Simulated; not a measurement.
# Sr2Zn4, r2SCAN: a self-consistent calculation at fixed positions

Program: an electronic-structure code (development build), plane waves with its own PAW datasets. The cell is a known structure type with other elements put in, at an estimated volume. It was generated, and needn't be a real material.

## Input

Lengths are in Å, energies in eV and positions fractional. Keys for the starting density, mixing and convergence are left out.

```yaml
crystal:
  lattice:
    - [-2.289257, 3.664142, 3.926953]
    - [4.578514, 0.0, 0.0]
    - [2.289257, 3.664142, -3.926953]
  atoms:
    - { symbol: Sr, position: [0.3, 0.05, 0.2] }
    - { symbol: Sr, position: [0.7, 0.95, 0.8] }
    - { symbol: Zn, position: [0.89, 0.34, 0.21] }
    - { symbol: Zn, position: [0.29, 0.34, 0.61] }
    - { symbol: Zn, position: [0.11, 0.66, 0.79] }
    - { symbol: Zn, position: [0.71, 0.66, 0.39] }
kpoints:
  mp_grid: { grid: [4, 5, 4], shift: [0.0, 0.0, 0.0] }
magnetization:
  spin_polarized: false
scf:
  occupations: { method: fermi_dirac }
  lower_state_search: "off"
hamiltonian:
  pseudopotentials: { kind: paw }
  xc: r2scan
basis:
  ecutwfc: 500
```

## Result

- Free energy: -20414.2136 eV per cell, -3402.3689 eV per atom (its zero depends on the PAW datasets)
- Energy extrapolated to zero smearing: -20414.1511 eV per cell
- Valence electrons: 68
- k-points at the start of the run: 27
- Spin: not polarised

Electrons near each atom are the smooth valence density's integral over a sphere (radii in Å: Sr 1.40, Zn 1.40). The spheres may overlap, only waves up to 11 Å⁻¹ are summed, and the values aren't ionic charges.

| Atom | Electrons |
|---|---|
| Sr 1 | 8.10 |
| Sr 2 | 8.10 |
| Zn 3 | 11.25 |
| Zn 4 | 11.25 |
| Zn 5 | 11.25 |
| Zn 6 | 11.25 |

Long-wave Fourier components of the smooth valence density, as its integral over the cell times exp(-iG·r), in electrons:

| h k l | d, Å | Re | Im |
|---|---|---|---|
| 0 0 1 | 5.358 | -6.48 | 0.00 |
| 1 0 0 | 5.358 | 6.48 | 0.00 |
| 0 1 0 | 3.955 | -9.17 | 0.00 |
| 1 -1 -1 | 3.955 | -9.17 | 0.00 |
| 1 0 -1 | 3.927 | -6.60 | 0.00 |
| 1 0 1 | 3.664 | 19.0 | 0.00 |
| 0 1 -1 | 2.761 | 13.8 | 0.00 |
| 1 1 0 | 2.761 | -13.8 | 0.00 |
| 1 -1 -2 | 2.761 | 13.8 | 0.00 |
| 2 -1 -1 | 2.761 | -13.8 | 0.00 |
| 0 1 2 | 2.688 | -21.4 | 0.00 |
| 1 1 1 | 2.688 | -21.4 | 0.00 |
| 1 -1 1 | 2.688 | -21.4 | 0.00 |
| 2 -1 0 | 2.688 | -21.4 | 0.00 |

This state isn't known to be the ground state.
